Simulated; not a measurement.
# PdHgCl6Cu2, PBEsol: a self-consistent calculation at fixed positions

Program: an electronic-structure code (development build), plane waves with its own PAW datasets. The cell is a known structure type with other elements put in, then strained and with its atoms displaced. It was generated, and needn't be a real material.

## Input

Lengths are in Å, energies in eV and positions fractional. Keys for the starting density, mixing and convergence are left out.

```yaml
crystal:
  lattice:
    - [-0.066234, 6.896036, -0.012917]
    - [6.905191, -0.066234, 0.122373]
    - [3.329954, 3.42435, -5.035686]
  atoms:
    - { symbol: Pd, position: [0.002308, 0.997779, 0.003079] }
    - { symbol: Hg, position: [0.500923, 0.497797, 0.995505] }
    - { symbol: Cl, position: [0.275321, 0.273988, 0.447247] }
    - { symbol: Cl, position: [0.70273, 0.707567, 0.599193] }
    - { symbol: Cu, position: [0.746295, 0.24189, 0.491505] }
    - { symbol: Cu, position: [0.266618, 0.761699, 0.486797] }
    - { symbol: Cl, position: [0.223148, 0.222486, 0.004055] }
    - { symbol: Cl, position: [0.214855, 0.793625, 0.983951] }
    - { symbol: Cl, position: [0.781335, 0.79101, 0.98939] }
    - { symbol: Cl, position: [0.79526, 0.226663, 0.98844] }
kpoints:
  mp_grid: { grid: [3, 3, 4], shift: [0.5, 0.5, 0.0] }
magnetization:
  spin_polarized: false
scf:
  occupations: { method: fermi_dirac }
  lower_state_search: "off"
hamiltonian:
  pseudopotentials: { kind: paw }
  xc: pbesol
basis:
  ecutwfc: 420
```

## Result

- Free energy: -40114.0119 eV per cell, -4011.4012 eV per atom (its zero depends on the PAW datasets)
- Energy extrapolated to zero smearing: -40114.0016 eV per cell
- Valence electrons: 118
- k-points at the start of the run: 19
- Spin: not polarised

Electrons near each atom are the smooth valence density's integral over a sphere (radii in Å: Pd 1.40, Hg 1.40, Cl 1.28, Cu 1.40). The spheres may overlap, only waves up to 11 Å⁻¹ are summed, and the values aren't ionic charges.

| Atom | Electrons |
|---|---|
| Pd 1 | 18.19 |
| Hg 2 | 19.06 |
| Cl 3 | 6.22 |
| Cl 4 | 6.54 |
| Cu 5 | 17.67 |
| Cu 6 | 17.67 |
| Cl 7 | 6.35 |
| Cl 8 | 6.43 |
| Cl 9 | 6.35 |
| Cl 10 | 6.33 |

Long-wave Fourier components of the smooth valence density, as its integral over the cell times exp(-iG·r), in electrons:

| h k l | d, Å | Re | Im |
|---|---|---|---|
| 0 1 0 | 5.807 | 3.18 | -0.46 |
| 1 0 1 | 5.717 | 1.99 | -0.45 |
| 1 0 0 | 5.700 | -1.31 | -0.35 |
| 0 1 1 | 5.620 | -1.97 | -0.60 |
| 0 0 1 | 5.088 | 10.3 | 0.46 |
| 1 -1 0 | 4.925 | 9.66 | 0.36 |
| 1 1 1 | 4.832 | 9.15 | -0.19 |
| 1 -1 1 | 3.588 | 51.3 | 1.24 |
| 1 1 0 | 3.543 | 50.4 | -2.82 |
| 1 -1 -1 | 3.491 | 50.8 | -4.45 |
| 1 1 2 | 3.465 | 50.1 | 4.92 |
| 0 2 1 | 3.450 | 49.8 | 2.84 |
| 2 0 1 | 3.447 | 50.0 | -0.96 |
| 0 1 -1 | 3.087 | 4.79 | 1.35 |

This state isn't known to be the ground state.
